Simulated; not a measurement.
# Se6Hg6, PBE: a self-consistent calculation at fixed positions

Program: an electronic-structure code (development build), plane waves with its own PAW datasets. The cell is a slab in vacuum. It was generated, and needn't be a real material.

## Input

Lengths are in Å, energies in eV and positions fractional. Keys for the starting density, mixing and convergence are left out.

```yaml
crystal:
  lattice:
    - [4.425988, 0.0, 0.0]
    - [2.399559, -3.916384, 0.0]
    - [0.0, 0.0, 29.108945]
  atoms:
    - { symbol: Se, position: [0.475315, 0.428741, 0.062049] }
    - { symbol: Se, position: [0.923057, 0.719344, 0.194267] }
    - { symbol: Se, position: [0.209279, 0.077073, 0.300874] }
    - { symbol: Se, position: [0.577146, 0.464401, 0.421588] }
    - { symbol: Se, position: [0.922708, 0.849457, 0.539503] }
    - { symbol: Se, position: [0.284545, 0.02481, 0.66621] }
    - { symbol: Hg, position: [0.150299, 0.18496, 0.033864] }
    - { symbol: Hg, position: [0.551728, 0.450705, 0.16318] }
    - { symbol: Hg, position: [0.822545, 0.804452, 0.27597] }
    - { symbol: Hg, position: [0.285009, 0.066816, 0.384497] }
    - { symbol: Hg, position: [0.738565, 0.286599, 0.510679] }
    - { symbol: Hg, position: [0.090203, 0.754082, 0.619562] }
kpoints:
  mp_grid: { grid: [5, 5, 1], shift: [0.5, 0.5, 0.0] }
magnetization:
  spin_polarized: false
scf:
  occupations: { method: fermi_dirac }
  lower_state_search: "off"
hamiltonian:
  pseudopotentials: { kind: paw }
  xc: pbe
basis:
  ecutwfc: 420
```

## Result

- Free energy: -115690.2403 eV per cell, -9640.8534 eV per atom (its zero depends on the PAW datasets)
- Energy extrapolated to zero smearing: -115690.1572 eV per cell
- Valence electrons: 216
- k-points at the start of the run: 13
- Spin: not polarised

Electrons near each atom are the smooth valence density's integral over a sphere (radii in Å: Se 1.40, Hg 1.40). The spheres may overlap, only waves up to 11 Å⁻¹ are summed, and the values aren't ionic charges.

| Atom | Electrons |
|---|---|
| Se 1 | 14.99 |
| Se 2 | 15.10 |
| Se 3 | 15.15 |
| Se 4 | 14.94 |
| Se 5 | 16.29 |
| Se 6 | 14.95 |
| Hg 7 | 18.57 |
| Hg 8 | 18.53 |
| Hg 9 | 18.73 |
| Hg 10 | 18.59 |
| Hg 11 | 19.19 |
| Hg 12 | 18.72 |

Long-wave Fourier components of the smooth valence density, as its integral over the cell times exp(-iG·r), in electrons:

| h k l | d, Å | Re | Im |
|---|---|---|---|
| 0 0 1 | 29.109 | -45.0 | -65.0 |
| 0 0 2 | 14.555 | 14.5 | -41.7 |
| 0 0 3 | 9.703 | 17.3 | 4.55 |
| 0 0 4 | 7.277 | -0.49 | -13.2 |
| 0 0 5 | 5.822 | 10.0 | -25.6 |
| 0 0 6 | 4.851 | 21.2 | -25.2 |
| 0 0 7 | 4.158 | -4.41 | -8.26 |
| 1 1 0 | 3.931 | 20.0 | -2.11 |
| 0 1 0 | 3.916 | 12.3 | -3.28 |
| 1 1 1 | 3.896 | -17.0 | 6.99 |
| 1 1 -1 | 3.896 | -11.6 | -10.2 |
| 0 1 1 | 3.881 | -31.1 | -3.99 |
| 0 1 -1 | 3.881 | -22.4 | -26.5 |
| 1 1 2 | 3.795 | 67.2 | -24.8 |

This state isn't known to be the ground state.
